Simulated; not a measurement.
# V2Cl2O2, a composed functional: a self-consistent calculation at fixed positions

Program: an electronic-structure code (development build), plane waves with its own PAW datasets. The cell matches entry 2106692 of the Crystallography Open Database, at 0.982 times its volume per atom.

## Input

Lengths are in Å, energies in eV and positions fractional. Keys for the starting density, mixing and convergence are left out.

```yaml
crystal:
  lattice:
    - [3.757271, 0.0, 0.0]
    - [0.0, 3.280157, 0.0]
    - [0.0, 0.0, 7.862437]
  atoms:
    - { symbol: V, position: [0.0, 0.5, 0.1148] }
    - { symbol: V, position: [0.5, 0.0, 0.8852] }
    - { symbol: Cl, position: [0.0, 0.0, 0.3279] }
    - { symbol: Cl, position: [0.5, 0.5, 0.6721] }
    - { symbol: O, position: [0.0, 0.0, 0.9542] }
    - { symbol: O, position: [0.5, 0.5, 0.0458] }
kpoints:
  mp_grid: { grid: [5, 6, 3], shift: [0.5, 0.0, 0.5] }
magnetization:
  spin_polarized: false
scf:
  occupations: { method: fermi_dirac, width: 0.0886 }
  lower_state_search: "off"
hamiltonian:
  pseudopotentials: { kind: paw }
  xc: { exchange: { rpw86: 0.15, pbe: 0.85 }, correlation: vwn5 }
basis:
  ecutwfc: 420
```

## Result

- Free energy: -9238.0916 eV per cell, -1539.6819 eV per atom (its zero depends on the PAW datasets)
- Energy extrapolated to zero smearing: -9237.9475 eV per cell
- Valence electrons: 52
- k-points at the start of the run: 24
- Spin: not polarised

Electrons near each atom are the smooth valence density's integral over a sphere (radii in Å: V 1.40, Cl 1.28, O 0.95). The spheres may overlap, only waves up to 11 Å⁻¹ are summed, and the values aren't ionic charges.

| Atom | Electrons |
|---|---|
| V 1 | 12.68 |
| V 2 | 12.68 |
| Cl 3 | 6.31 |
| Cl 4 | 6.31 |
| O 5 | 5.81 |
| O 6 | 5.81 |

Long-wave Fourier components of the smooth valence density, as its integral over the cell times exp(-iG·r), in electrons:

| h k l | d, Å | Re | Im |
|---|---|---|---|
| 0 0 1 | 7.862 | 23.0 | 0.00 |
| 0 0 2 | 3.931 | 5.73 | 0.00 |
| 1 0 1 | 3.390 | 0.00 | -16.3 |
| 1 0 -1 | 3.390 | 0.00 | 16.3 |
| 0 1 1 | 3.027 | 0.00 | 7.23 |
| 0 1 -1 | 3.027 | 0.00 | -7.23 |
| 1 0 2 | 2.716 | 0.00 | -5.81 |
| 1 0 -2 | 2.716 | 0.00 | 5.81 |
| 0 0 3 | 2.621 | 2.62 | 0.00 |
| 0 1 2 | 2.519 | 0.00 | 23.0 |
| 0 1 -2 | 2.519 | 0.00 | -23.0 |
| 1 1 0 | 2.471 | -1.45 | 0.00 |
| 1 -1 0 | 2.471 | -1.45 | 0.00 |
| 1 1 1 | 2.357 | -5.23 | 0.00 |

This state isn't known to be the ground state.
